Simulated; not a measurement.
# Mg4Se12, r2SCAN: a self-consistent calculation at fixed positions

Program: an electronic-structure code (development build), plane waves with its own PAW datasets. The cell is a known structure type with other elements put in, then strained and with its atoms displaced. It was generated, and needn't be a real material.

## Input

Lengths are in Å, energies in eV and positions fractional. Keys for the starting density, mixing and convergence are left out.

```yaml
crystal:
  lattice:
    - [8.121626, 0.066493, 0.003987]
    - [0.077043, 9.356444, 0.071472]
    - [0.00231, 0.035736, 4.682316]
  atoms:
    - { symbol: Mg, position: [0.011076, 0.992184, 0.001641] }
    - { symbol: Mg, position: [0.503989, 0.493566, 0.967411] }
    - { symbol: Mg, position: [0.993538, 0.501619, 0.011239] }
    - { symbol: Mg, position: [0.502017, 0.005776, 0.021668] }
    - { symbol: Se, position: [0.251063, 0.251442, 0.00427] }
    - { symbol: Se, position: [0.748262, 0.741396, 0.018951] }
    - { symbol: Se, position: [0.740422, 0.253739, 0.975191] }
    - { symbol: Se, position: [0.245987, 0.747815, 0.992339] }
    - { symbol: Se, position: [0.240914, 0.496882, 0.494988] }
    - { symbol: Se, position: [0.778349, 0.493143, 0.494146] }
    - { symbol: Se, position: [0.749157, 0.005128, 0.478066] }
    - { symbol: Se, position: [0.246066, 0.001543, 0.502438] }
    - { symbol: Se, position: [0.115945, 0.312129, 0.36001] }
    - { symbol: Se, position: [0.86253, 0.680738, 0.423403] }
    - { symbol: Se, position: [0.625045, 0.187541, 0.613313] }
    - { symbol: Se, position: [0.383652, 0.807104, 0.603596] }
kpoints:
  mp_grid: { grid: [3, 2, 4], shift: [0.5, 0.5, 0.5] }
magnetization:
  spin_polarized: false
scf:
  occupations: { method: fermi_dirac, width: 0.0127 }
  lower_state_search: "off"
hamiltonian:
  pseudopotentials: { kind: paw }
  xc: r2scan
basis:
  ecutwfc: 500
```

## Result

- Free energy: -73440.4162 eV per cell, -4590.0260 eV per atom (its zero depends on the PAW datasets)
- Energy extrapolated to zero smearing: -73440.4162 eV per cell
- Valence electrons: 232
- k-points at the start of the run: 12
- Spin: not polarised

Electrons near each atom are the smooth valence density's integral over a sphere (radii in Å: Mg 1.40, Se 1.40). The spheres may overlap, only waves up to 11 Å⁻¹ are summed, and the values aren't ionic charges.

| Atom | Electrons |
|---|---|
| Mg 1 | 8.56 |
| Mg 2 | 8.55 |
| Mg 3 | 8.75 |
| Mg 4 | 8.64 |
| Se 5 | 15.40 |
| Se 6 | 15.24 |
| Se 7 | 15.46 |
| Se 8 | 15.20 |
| Se 9 | 15.31 |
| Se 10 | 15.77 |
| Se 11 | 15.38 |
| Se 12 | 15.25 |
| Se 13 | 15.70 |
| Se 14 | 15.96 |
| Se 15 | 15.81 |
| Se 16 | 15.41 |

Long-wave Fourier components of the smooth valence density, as its integral over the cell times exp(-iG·r), in electrons:

| h k l | d, Å | Re | Im |
|---|---|---|---|
| 0 1 0 | 9.355 | -2.58 | -1.86 |
| 1 0 0 | 8.121 | 2.18 | 1.83 |
| 1 1 0 | 6.183 | -18.5 | -1.90 |
| 1 -1 0 | 6.083 | -19.1 | -2.30 |
| 0 0 1 | 4.682 | -8.53 | -1.55 |
| 0 2 0 | 4.677 | -4.84 | -1.14 |
| 0 1 1 | 4.213 | -1.27 | 7.28 |
| 0 1 -1 | 4.162 | 0.29 | -11.4 |
| 1 2 0 | 4.082 | 31.2 | 0.94 |
| 2 0 0 | 4.060 | -69.2 | -1.30 |
| 1 0 1 | 4.058 | -3.71 | -27.1 |
| 1 0 -1 | 4.055 | -1.77 | 20.9 |
| 1 -2 0 | 4.025 | -20.3 | -1.50 |
| 1 1 1 | 3.752 | 10.9 | 28.4 |

This state isn't known to be the ground state.
